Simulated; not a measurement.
# Be5Mo2, a composed functional: a self-consistent calculation at fixed positions

Program: an electronic-structure code (development build), plane waves with its own PAW datasets. The cell is a known structure type with other elements put in, then strained and with its atoms displaced. It was generated, and needn't be a real material.

## Input

Lengths are in Å, energies in eV and positions fractional. Keys for the starting density, mixing and convergence are left out.

```yaml
crystal:
  lattice:
    - [1.612279, 2.780612, -0.001049]
    - [-1.603699, 2.775658, -0.01745]
    - [0.035142, -1.876838, 7.47458]
  atoms:
    - { symbol: Be, position: [0.225256, 0.158019, 0.565621] }
    - { symbol: Be, position: [0.828869, 0.779536, 0.430154] }
    - { symbol: Be, position: [0.355807, 0.274498, 0.98003] }
    - { symbol: Be, position: [0.662252, 0.665034, 0.008613] }
    - { symbol: Be, position: [0.501975, 0.446993, 0.474616] }
    - { symbol: Mo, position: [0.106803, 0.016125, 0.237768] }
    - { symbol: Mo, position: [0.941336, 0.88609, 0.78571] }
kpoints:
  mp_grid: { grid: [4, 4, 2], shift: [0, 0, 0] }
magnetization:
  spin_polarized: false
scf:
  occupations: { method: methfessel_paxton, width: 0.1546 }
hamiltonian:
  pseudopotentials: { kind: paw }
  xc:
    exchange: hjs_pbesol
    correlation: pbesol
    exx: { coeff: 0.286, omega: 0.17 }
basis:
  ecutwfc: 420
```

## Result

The hybrid ran on the mesh above. Its free energy and density were then corrected to a 6×6×3 mesh, by adding the change that a PBEsol run showed between the two meshes.

- Free energy: -10292.1837 eV per cell, -1470.3120 eV per atom (its zero depends on the PAW datasets)
- Valence electrons: 38
- k-points at the start of the run: 20
- Spin: not polarised

Electrons near each atom are the smooth valence density's integral over a sphere (radii in Å: Be 1.31, Mo 1.40). The spheres may overlap, only waves up to 11 Å⁻¹ are summed, and the values aren't ionic charges.

| Atom | Electrons |
|---|---|
| Be 1 | 2.85 |
| Be 2 | 3.18 |
| Be 3 | 2.94 |
| Be 4 | 2.86 |
| Be 5 | 2.92 |
| Mo 6 | 12.72 |
| Mo 7 | 12.69 |

Long-wave Fourier components of the smooth valence density, as its integral over the cell times exp(-iG·r), in electrons:

| h k l | d, Å | Re | Im |
|---|---|---|---|
| 0 0 1 | 7.468 | 2.38 | -0.47 |
| 0 0 2 | 3.734 | -13.4 | 3.24 |
| 1 0 0 | 2.768 | 11.2 | -1.85 |
| 1 1 -1 | 2.759 | 11.4 | 2.64 |
| 0 1 0 | 2.754 | 11.8 | 3.72 |
| 0 1 -1 | 2.705 | 6.05 | 2.58 |
| 1 0 -1 | 2.701 | 7.54 | -0.54 |
| 1 1 0 | 2.692 | 7.09 | 1.36 |
| 1 0 1 | 2.501 | -4.27 | 1.02 |
| 1 1 -2 | 2.495 | -3.89 | -1.22 |
| 0 0 3 | 2.489 | -4.97 | 1.06 |
| 0 1 1 | 2.478 | -2.81 | -0.60 |
| 0 1 -2 | 2.375 | -7.70 | -3.74 |
| 1 0 -2 | 2.361 | -7.81 | 0.05 |

This state isn't known to be the ground state.
